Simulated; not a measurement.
# S2CuSc, B3LYP: a self-consistent calculation at fixed positions

Program: an electronic-structure code (development build), plane waves with its own PAW datasets. The cell matches entry 1527295 of the Crystallography Open Database, at 1.043 times its volume per atom.

## Input

Lengths are in Å, energies in eV and positions fractional. Keys for the starting density, mixing and convergence are left out.

```yaml
crystal:
  lattice:
    - [3.78591161, 0.0, 0.0]
    - [-1.8929558, 3.27869295, 0.0]
    - [0.0, 0.0, 6.18393619]
  atoms:
    - { symbol: S, position: [0.3333, 0.6667, 0.776] }
    - { symbol: S, position: [0.6667, 0.3333, 0.2542] }
    - { symbol: Cu, position: [0.3333, 0.6667, 0.4126], spin: 1.0 }
    - { symbol: Sc, position: [0.0, 0.0, 0.0] }
kpoints:
  mp_grid: { grid: [3, 3, 2], shift: [0, 0, 0] }
magnetization:
  spin_polarized: true
scf:
  occupations: { method: fermi_dirac }
hamiltonian:
  pseudopotentials: { kind: paw }
  xc: b3lyp
basis:
  ecutwfc: 420
```

## Result

The hybrid ran on the mesh above. Its free energy and density were then corrected to a 6×6×3 mesh, by adding the change that a BLYP run showed between the two meshes.

- Free energy: -10593.3339 eV per cell, -2648.3335 eV per atom (its zero depends on the PAW datasets)
- Valence electrons: 42
- k-points at the start of the run: 8
- Spin: collinear, with every site's spin moment under 0.01 μB

Electrons near each atom are the smooth valence density's integral over a sphere (radii in Å: S 1.32, Cu 1.40, Sc 1.40). The spheres may overlap, only waves up to 11 Å⁻¹ are summed, and the values aren't ionic charges.

| Atom | Electrons |
|---|---|
| S 1 | 5.47 |
| S 2 | 5.51 |
| Cu 3 | 18.68 |
| Sc 4 | 9.41 |

Long-wave Fourier components of the smooth valence density, as its integral over the cell times exp(-iG·r), in electrons:

| h k l | d, Å | Re | Im |
|---|---|---|---|
| 0 0 1 | 6.184 | -5.17 | -9.21 |
| 1 -1 0 | 3.279 | -4.01 | 13.1 |
| 1 0 0 | 3.279 | -4.01 | -13.1 |
| 0 1 0 | 3.279 | -4.01 | 13.1 |
| 0 0 2 | 3.092 | 7.68 | 14.3 |
| 1 -1 1 | 2.897 | 14.2 | -6.43 |
| 1 -1 -1 | 2.897 | 9.80 | -14.0 |
| 0 1 1 | 2.897 | 14.2 | -6.43 |
| 0 1 -1 | 2.897 | 9.79 | -14.0 |
| 1 0 1 | 2.897 | 9.79 | 14.0 |
| 1 0 -1 | 2.897 | 14.2 | 6.43 |
| 1 -1 2 | 2.249 | -6.91 | -0.82 |
| 1 -1 -2 | 2.249 | 13.2 | 10.8 |
| 0 1 2 | 2.249 | -6.92 | -0.81 |

This state isn't known to be the ground state.
